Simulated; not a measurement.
# Tl4Rh2Sr2, r2SCAN: a self-consistent calculation at fixed positions

Program: an electronic-structure code (development build), plane waves with its own PAW datasets. The cell is a known structure type with other elements put in, then strained and with its atoms displaced. It was generated, and needn't be a real material.

## Input

Lengths are in Å, energies in eV and positions fractional. Keys for the starting density, mixing and convergence are left out.

```yaml
crystal:
  lattice:
    - [4.570647, -0.006137, 0.002931]
    - [2.292836, -5.59641, -0.055065]
    - [-0.005312, -0.083687, -8.221529]
  atoms:
    - { symbol: Tl, position: [0.146158, 0.698274, 0.45488] }
    - { symbol: Tl, position: [0.863357, 0.290271, 0.956539] }
    - { symbol: Tl, position: [0.859377, 0.281463, 0.541658] }
    - { symbol: Tl, position: [0.135973, 0.701772, 0.046617] }
    - { symbol: Rh, position: [0.295648, 0.42468, 0.758888] }
    - { symbol: Rh, position: [0.735989, 0.573978, 0.25556] }
    - { symbol: Sr, position: [0.4485, 0.122606, 0.255759] }
    - { symbol: Sr, position: [0.578073, 0.878805, 0.745637] }
kpoints:
  mp_grid: { grid: [4, 3, 3], shift: [0.5, 0.0, 0.5] }
magnetization:
  spin_polarized: false
scf:
  occupations: { method: fermi_dirac }
  lower_state_search: "off"
hamiltonian:
  pseudopotentials: { kind: paw }
  xc: r2scan
basis:
  ecutwfc: 500
```

## Result

- Free energy: -65777.7659 eV per cell, -8222.2207 eV per atom (its zero depends on the PAW datasets)
- Energy extrapolated to zero smearing: -65777.6719 eV per cell
- Valence electrons: 106
- k-points at the start of the run: 18
- Spin: not polarised

Electrons near each atom are the smooth valence density's integral over a sphere (radii in Å: Tl 1.40, Rh 1.40, Sr 1.40). The spheres may overlap, only waves up to 11 Å⁻¹ are summed, and the values aren't ionic charges.

| Atom | Electrons |
|---|---|
| Tl 1 | 11.35 |
| Tl 2 | 11.34 |
| Tl 3 | 11.34 |
| Tl 4 | 11.34 |
| Rh 5 | 16.14 |
| Rh 6 | 16.17 |
| Sr 7 | 8.02 |
| Sr 8 | 8.02 |

Long-wave Fourier components of the smooth valence density, as its integral over the cell times exp(-iG·r), in electrons:

| h k l | d, Å | Re | Im |
|---|---|---|---|
| 0 0 1 | 8.220 | -0.29 | -0.48 |
| 0 1 0 | 5.593 | -26.9 | -0.66 |
| 0 1 1 | 4.668 | 12.7 | 0.31 |
| 0 1 -1 | 4.581 | -14.4 | -1.02 |
| 1 1 0 | 4.235 | 1.88 | 2.55 |
| 1 0 0 | 4.227 | 7.02 | 1.30 |
| 0 0 2 | 4.110 | -8.01 | 2.55 |
| 1 1 1 | 3.775 | -13.0 | 2.91 |
| 1 0 -1 | 3.773 | -12.3 | 1.33 |
| 1 1 -1 | 3.755 | 12.0 | -1.20 |
| 1 0 1 | 3.746 | 13.7 | -3.19 |
| 0 1 2 | 3.344 | 7.40 | -2.68 |
| 0 1 -2 | 3.280 | 5.55 | 1.59 |
| 1 0 -2 | 2.960 | 26.4 | -0.41 |

This state isn't known to be the ground state.
